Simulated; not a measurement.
# Au3Cd3Ce3, PBE +U: a self-consistent calculation at fixed positions

Program: an electronic-structure code (development build), plane waves with its own PAW datasets. The cell is strained, with displaced atoms. It was generated, and needn't be a real material.

## Input

Lengths are in Å, energies in eV and positions fractional. Keys for the starting density, mixing and convergence are left out.

```yaml
crystal:
  lattice:
    - [8.042575, -0.002909, -0.001541]
    - [-4.023807, 6.971145, -0.000246]
    - [-0.000807, -0.000615, 4.203491]
  atoms:
    - { symbol: Au, position: [0.050133, 0.025858, 0.001538] }
    - { symbol: Cd, position: [0.670485, 0.939275, 0.463869] }
    - { symbol: Cd, position: [0.26491, 0.216708, 0.516834] }
    - { symbol: Cd, position: [0.996596, 0.753476, 0.404544] }
    - { symbol: Au, position: [0.324245, 0.678864, 0.467438] }
    - { symbol: Au, position: [0.69201, 0.311947, 0.577739] }
    - { symbol: Ce, position: [0.411429, 0.993, 0.024765], spin: 1.0 }
    - { symbol: Ce, position: [0.58068, 0.604636, 0.029005], spin: 1.0 }
    - { symbol: Ce, position: [0.007651, 0.428947, 0.041924], spin: 1.0 }
kpoints:
  mp_grid: { grid: [3, 3, 4], shift: [0.5, 0.0, 0.5] }
magnetization:
  spin_polarized: true
scf:
  occupations: { method: fermi_dirac }
hamiltonian:
  pseudopotentials: { kind: paw }
  xc: pbe
  hubbard:
    projectors: all-electron-ortho-atomic
    sites: [{ species: Ce, l: f, u_eff: 3.07 }]
basis:
  ecutwfc: 420
```

## Result

- Free energy: -83939.6544 eV per cell, -9326.6283 eV per atom (its zero depends on the PAW datasets)
- Energy extrapolated to zero smearing: -83939.5302 eV per cell
- Valence electrons: 153
- k-points at the start of the run: 18
- Spin: collinear
- Total spin moment of the cell: about 3.5 μB

Electrons near each atom are the smooth valence density's integral over a sphere (radii in Å: Au 1.40, Cd 1.40, Ce 1.40). The spheres may overlap, only waves up to 11 Å⁻¹ are summed, and the values aren't ionic charges. The spin moments are the program's own, from other spheres that don't overlap.

| Atom | Electrons | Spin moment, μB |
|---|---|---|
| Au 1 | 17.90 | 0.00 |
| Cd 2 | 18.92 | 0.01 |
| Cd 3 | 18.83 | 0.00 |
| Cd 4 | 18.82 | 0.00 |
| Au 5 | 18.02 | 0.00 |
| Au 6 | 17.84 | 0.01 |
| Ce 7 | 9.35 | 1.01 |
| Ce 8 | 9.25 | 1.03 |
| Ce 9 | 9.28 | 1.01 |

Long-wave Fourier components of the smooth valence density, as its integral over the cell times exp(-iG·r), in electrons:

| h k l | d, Å | Re | Im |
|---|---|---|---|
| 0 1 0 | 6.970 | 17.6 | 6.24 |
| 1 -1 0 | 6.968 | 2.63 | -5.07 |
| 1 0 0 | 6.964 | 3.29 | -7.30 |
| 0 0 1 | 4.204 | -36.9 | -11.5 |
| 1 -2 0 | 4.024 | 31.0 | 11.9 |
| 1 1 0 | 4.022 | 4.54 | 4.22 |
| 2 -1 0 | 4.021 | 13.1 | -37.9 |
| 0 1 -1 | 3.600 | -16.9 | -1.92 |
| 1 -1 -1 | 3.600 | 10.3 | -0.91 |
| 1 0 -1 | 3.599 | 18.4 | 5.61 |
| 0 1 1 | 3.599 | 22.4 | -7.92 |
| 1 -1 1 | 3.599 | 14.9 | -1.73 |
| 1 0 1 | 3.598 | 10.9 | -10.3 |
| 0 2 0 | 3.485 | -12.0 | -1.01 |

This state isn't known to be the ground state. An open f shell has many self-consistent states, and a run often ends in a higher one.
